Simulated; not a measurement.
# Ga4Pr2, PBE: a self-consistent calculation at fixed positions

Program: an electronic-structure code (development build), plane waves with its own PAW datasets. The cell is a known structure type with other elements put in, then strained and with its atoms displaced. It was generated, and needn't be a real material.

## Input

Lengths are in Å, energies in eV and positions fractional. Keys for the starting density, mixing and convergence are left out.

```yaml
crystal:
  lattice:
    - [-0.006178, 4.313979, 0.0822]
    - [6.752134, -2.166963, -0.09942]
    - [0.037297, -0.084855, -4.4023]
  atoms:
    - { symbol: Ga, position: [0.980545, 0.025238, 0.003272] }
    - { symbol: Ga, position: [0.213773, 0.382781, 0.437787] }
    - { symbol: Ga, position: [0.847612, 0.64014, 0.474469] }
    - { symbol: Ga, position: [0.51266, 0.013918, 0.512569] }
    - { symbol: Pr, position: [0.359907, 0.71729, 0.926662] }
    - { symbol: Pr, position: [0.701502, 0.303703, 0.04235] }
kpoints:
  mp_grid: { grid: [5, 3, 4], shift: [0.5, 0.5, 0.0] }
magnetization:
  spin_polarized: false
scf:
  occupations: { method: fermi_dirac }
  lower_state_search: "off"
hamiltonian:
  pseudopotentials: { kind: paw }
  xc: pbe
basis:
  ecutwfc: 420
```

## Result

- Free energy: -29001.8176 eV per cell, -4833.6363 eV per atom (its zero depends on the PAW datasets)
- Energy extrapolated to zero smearing: -29001.4483 eV per cell
- Valence electrons: 78
- k-points at the start of the run: 31
- Spin: not polarised

Electrons near each atom are the smooth valence density's integral over a sphere (radii in Å: Ga 1.40, Pr 1.40). The spheres may overlap, only waves up to 11 Å⁻¹ are summed, and the values aren't ionic charges.

| Atom | Electrons |
|---|---|
| Ga 1 | 12.04 |
| Ga 2 | 12.08 |
| Ga 3 | 12.04 |
| Ga 4 | 12.04 |
| Pr 5 | 10.59 |
| Pr 6 | 10.66 |

Long-wave Fourier components of the smooth valence density, as its integral over the cell times exp(-iG·r), in electrons:

| h k l | d, Å | Re | Im |
|---|---|---|---|
| 0 1 0 | 6.748 | 1.50 | -1.37 |
| 0 0 1 | 4.399 | -4.73 | -3.67 |
| 1 -1 0 | 4.110 | -3.99 | 3.34 |
| 1 0 0 | 4.104 | 0.89 | 1.97 |
| 0 1 1 | 3.715 | 3.26 | 2.08 |
| 0 1 -1 | 3.657 | 15.8 | -6.84 |
| 0 2 0 | 3.374 | 6.65 | -3.09 |
| 1 -2 0 | 3.117 | -8.16 | 3.31 |
| 1 1 0 | 3.109 | -5.81 | 2.87 |
| 1 -1 -1 | 3.068 | 4.96 | 8.08 |
| 1 0 -1 | 3.049 | 5.03 | 6.30 |
| 1 0 1 | 2.955 | 7.23 | -1.12 |
| 1 -1 1 | 2.943 | 2.99 | 1.27 |
| 0 2 1 | 2.700 | -3.31 | -0.18 |

This state isn't known to be the ground state.
